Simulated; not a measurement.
# Pd2Co2F4, a composed functional: a self-consistent calculation at fixed positions

Program: an electronic-structure code (development build), plane waves with its own PAW datasets. The cell is disordered. It was generated, and needn't be a real material.

## Input

Lengths are in Å, energies in eV and positions fractional. Keys for the starting density, mixing and convergence are left out.

```yaml
crystal:
  lattice:
    - [4.375714, 0.285788, 0.232342]
    - [-0.069717, 4.836514, -0.229116]
    - [1.043823, -0.607589, 4.7691]
  atoms:
    - { symbol: Pd, position: [0.264534, 0.621188, 0.824836] }
    - { symbol: Pd, position: [0.457625, 0.819779, 0.312337] }
    - { symbol: Co, position: [0.772135, 0.271761, 0.47074] }
    - { symbol: Co, position: [0.715637, 0.210932, 0.972885] }
    - { symbol: F, position: [0.802011, 0.743592, 0.700463] }
    - { symbol: F, position: [0.94012, 0.605778, 0.251435] }
    - { symbol: F, position: [0.22037, 0.07237, 0.76159] }
    - { symbol: F, position: [0.261684, 0.266081, 0.475472] }
kpoints:
  mp_grid: { grid: [4, 4, 4], shift: [0.5, 0.5, 0.5] }
magnetization:
  spin_polarized: false
scf:
  occupations: { method: fermi_dirac }
  lower_state_search: "off"
hamiltonian:
  pseudopotentials: { kind: paw }
  xc: { exchange: r2scan, correlation: pbe }
basis:
  ecutwfc: 500
```

## Result

- Free energy: -27459.3187 eV per cell, -3432.4148 eV per atom (its zero depends on the PAW datasets)
- Energy extrapolated to zero smearing: -27459.0904 eV per cell
- Valence electrons: 98
- k-points at the start of the run: 32
- Spin: not polarised

Electrons near each atom are the smooth valence density's integral over a sphere (radii in Å: Pd 1.40, Co 1.39, F 0.96). The spheres may overlap, only waves up to 11 Å⁻¹ are summed, and the values aren't ionic charges.

| Atom | Electrons |
|---|---|
| Pd 1 | 17.06 |
| Pd 2 | 17.04 |
| Co 3 | 16.16 |
| Co 4 | 15.98 |
| F 5 | 6.68 |
| F 6 | 6.71 |
| F 7 | 6.73 |
| F 8 | 6.75 |

Long-wave Fourier components of the smooth valence density, as its integral over the cell times exp(-iG·r), in electrons:

| h k l | d, Å | Re | Im |
|---|---|---|---|
| 0 1 0 | 4.748 | -3.05 | -3.92 |
| 0 0 1 | 4.670 | -6.64 | 4.39 |
| 1 0 0 | 4.226 | -7.74 | 6.17 |
| 0 1 -1 | 3.701 | -2.72 | 6.69 |
| 1 0 1 | 3.658 | 9.92 | 6.18 |
| 1 1 0 | 3.320 | 13.6 | -3.05 |
| 0 1 1 | 3.051 | 2.10 | 0.96 |
| 1 -1 0 | 3.015 | -28.9 | 7.67 |
| 1 -1 1 | 2.995 | -5.36 | 12.1 |
| 1 1 1 | 2.809 | -2.36 | 22.7 |
| 1 0 -1 | 2.785 | -9.48 | -6.66 |
| 1 1 -1 | 2.613 | 21.6 | 5.38 |
| 0 2 0 | 2.374 | -31.1 | -12.0 |
| 0 0 2 | 2.335 | -0.43 | 20.8 |

This state isn't known to be the ground state.
